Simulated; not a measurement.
# Pd2TaTi3Ge3, r2SCAN: a self-consistent calculation at fixed positions

Program: an electronic-structure code (development build), plane waves with its own PAW datasets. The cell is a crystal's, with a point defect. It was generated, and needn't be a real material.

## Input

Lengths are in Å, energies in eV and positions fractional. Keys for the starting density, mixing and convergence are left out.

```yaml
crystal:
  lattice:
    - [6.882038, -0.12574, 0.060485]
    - [-3.549913, 5.84005, -0.090479]
    - [0.033891, -0.038973, 3.739132]
  atoms:
    - { symbol: Pd, position: [0.259333, 0.99727, 0.494019] }
    - { symbol: Pd, position: [0.73959, 0.739979, 0.504329] }
    - { symbol: Ta, position: [0.9896, 0.256362, 0.503802] }
    - { symbol: Ti, position: [0.576886, 0.999175, 0.985385] }
    - { symbol: Ti, position: [0.413537, 0.416042, 0.006742] }
    - { symbol: Ti, position: [0.017562, 0.600501, 0.014832] }
    - { symbol: Ge, position: [0.330645, 0.665463, 0.502064] }
    - { symbol: Ge, position: [0.6666, 0.338555, 0.517529] }
    - { symbol: Ge, position: [0.004646, 0.003676, 0.006878] }
kpoints:
  mp_grid: { grid: [3, 3, 5], shift: [0.0, 0.0, 0.5] }
magnetization:
  spin_polarized: false
scf:
  occupations: { method: gaussian, width: 0.0225 }
  lower_state_search: "off"
hamiltonian:
  pseudopotentials: { kind: paw }
  xc: r2scan
basis:
  ecutwfc: 500
```

## Result

- Free energy: -44342.8930 eV per cell, -4926.9881 eV per atom (its zero depends on the PAW datasets)
- Energy extrapolated to zero smearing: -44342.8916 eV per cell
- Valence electrons: 127
- k-points at the start of the run: 23
- Spin: not polarised

Electrons near each atom are the smooth valence density's integral over a sphere (radii in Å: Pd 1.40, Ta 1.40, Ti 1.40, Ge 1.40). The spheres may overlap, only waves up to 11 Å⁻¹ are summed, and the values aren't ionic charges.

| Atom | Electrons |
|---|---|
| Pd 1 | 17.53 |
| Pd 2 | 17.52 |
| Ta 3 | 11.36 |
| Ti 4 | 10.71 |
| Ti 5 | 10.69 |
| Ti 6 | 10.75 |
| Ge 7 | 13.42 |
| Ge 8 | 13.37 |
| Ge 9 | 13.43 |

Long-wave Fourier components of the smooth valence density, as its integral over the cell times exp(-iG·r), in electrons:

| h k l | d, Å | Re | Im |
|---|---|---|---|
| 1 -1 0 | 6.007 | 6.12 | -5.65 |
| 1 0 0 | 5.816 | 1.19 | -1.46 |
| 0 1 0 | 5.773 | 7.10 | 6.27 |
| 0 0 1 | 3.738 | -20.6 | 0.56 |
| 2 -1 0 | 3.439 | 6.73 | 8.32 |
| 1 -2 0 | 3.413 | 11.0 | -10.9 |
| 1 1 0 | 3.307 | 8.92 | -6.42 |
| 1 -1 1 | 3.211 | 3.19 | 4.15 |
| 0 1 -1 | 3.167 | 3.26 | -5.09 |
| 1 0 1 | 3.151 | 6.52 | -3.79 |
| 1 0 -1 | 3.138 | 11.0 | 0.08 |
| 1 -1 -1 | 3.138 | 4.09 | 6.14 |
| 0 1 1 | 3.109 | 5.08 | -5.12 |
| 2 -2 0 | 3.003 | 8.28 | 0.30 |

This state isn't known to be the ground state.
